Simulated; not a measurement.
# Yb4Rh4In4, PBEsol: a self-consistent calculation at fixed positions

Program: an electronic-structure code (development build), plane waves with its own PAW datasets. The cell is strained, with displaced atoms. It was generated, and needn't be a real material.

## Input

Lengths are in Å, energies in eV and positions fractional. Keys for the starting density, mixing and convergence are left out.

```yaml
crystal:
  lattice:
    - [6.728749, -0.042876, -0.095055]
    - [-0.025624, 3.969111, 0.024887]
    - [-0.116469, 0.051024, 8.326264]
  atoms:
    - { symbol: Yb, position: [0.064926, 0.325398, 0.839562] }
    - { symbol: Yb, position: [0.479556, 0.720419, 0.33677] }
    - { symbol: Yb, position: [0.544383, 0.232828, 0.690266] }
    - { symbol: Yb, position: [0.982046, 0.763119, 0.176178] }
    - { symbol: Rh, position: [0.736321, 0.233767, 0.372404] }
    - { symbol: Rh, position: [0.766063, 0.74527, 0.845977] }
    - { symbol: Rh, position: [0.250535, 0.301475, 0.142687] }
    - { symbol: Rh, position: [0.266625, 0.735834, 0.657267] }
    - { symbol: In, position: [0.144942, 0.226616, 0.436082] }
    - { symbol: In, position: [0.335316, 0.756028, 0.970417] }
    - { symbol: In, position: [0.620074, 0.285898, 0.03227] }
    - { symbol: In, position: [0.863766, 0.766898, 0.533911] }
kpoints:
  mp_grid: { grid: [3, 5, 2], shift: [0.5, 0.0, 0.5] }
magnetization:
  spin_polarized: false
scf:
  occupations: { method: fermi_dirac }
  lower_state_search: "off"
hamiltonian:
  pseudopotentials: { kind: paw }
  xc: pbesol
basis:
  ecutwfc: 420
```

## Result

- Free energy: -102166.9293 eV per cell, -8513.9108 eV per atom (its zero depends on the PAW datasets)
- Energy extrapolated to zero smearing: -102166.6638 eV per cell
- Valence electrons: 216
- k-points at the start of the run: 15
- Spin: not polarised

Electrons near each atom are the smooth valence density's integral over a sphere (radii in Å: Yb 1.40, Rh 1.40, In 1.40). The spheres may overlap, only waves up to 11 Å⁻¹ are summed, and the values aren't ionic charges.

| Atom | Electrons |
|---|---|
| Yb 1 | 22.36 |
| Yb 2 | 22.31 |
| Yb 3 | 22.30 |
| Yb 4 | 22.27 |
| Rh 5 | 16.57 |
| Rh 6 | 16.45 |
| Rh 7 | 16.76 |
| Rh 8 | 16.46 |
| In 9 | 11.78 |
| In 10 | 12.05 |
| In 11 | 11.78 |
| In 12 | 11.89 |

Long-wave Fourier components of the smooth valence density, as its integral over the cell times exp(-iG·r), in electrons:

| h k l | d, Å | Re | Im |
|---|---|---|---|
| 0 0 1 | 8.323 | 2.06 | 0.82 |
| 1 0 0 | 6.726 | -2.00 | -5.46 |
| 1 0 -1 | 5.305 | 15.4 | -6.12 |
| 1 0 1 | 5.161 | 13.1 | -11.9 |
| 0 0 2 | 4.162 | -23.3 | 9.09 |
| 0 1 0 | 3.969 | -12.3 | 2.77 |
| 0 1 1 | 3.599 | 5.57 | -4.56 |
| 1 0 -2 | 3.584 | 22.6 | 1.58 |
| 0 1 -1 | 3.566 | -24.2 | 0.58 |
| 1 0 2 | 3.495 | -18.1 | 2.02 |
| 1 -1 0 | 3.437 | -1.30 | 2.36 |
| 1 1 0 | 3.399 | -2.74 | 13.9 |
| 2 0 0 | 3.363 | 7.68 | -11.7 |
| 1 -1 -1 | 3.205 | 3.46 | 9.33 |

This state isn't known to be the ground state.
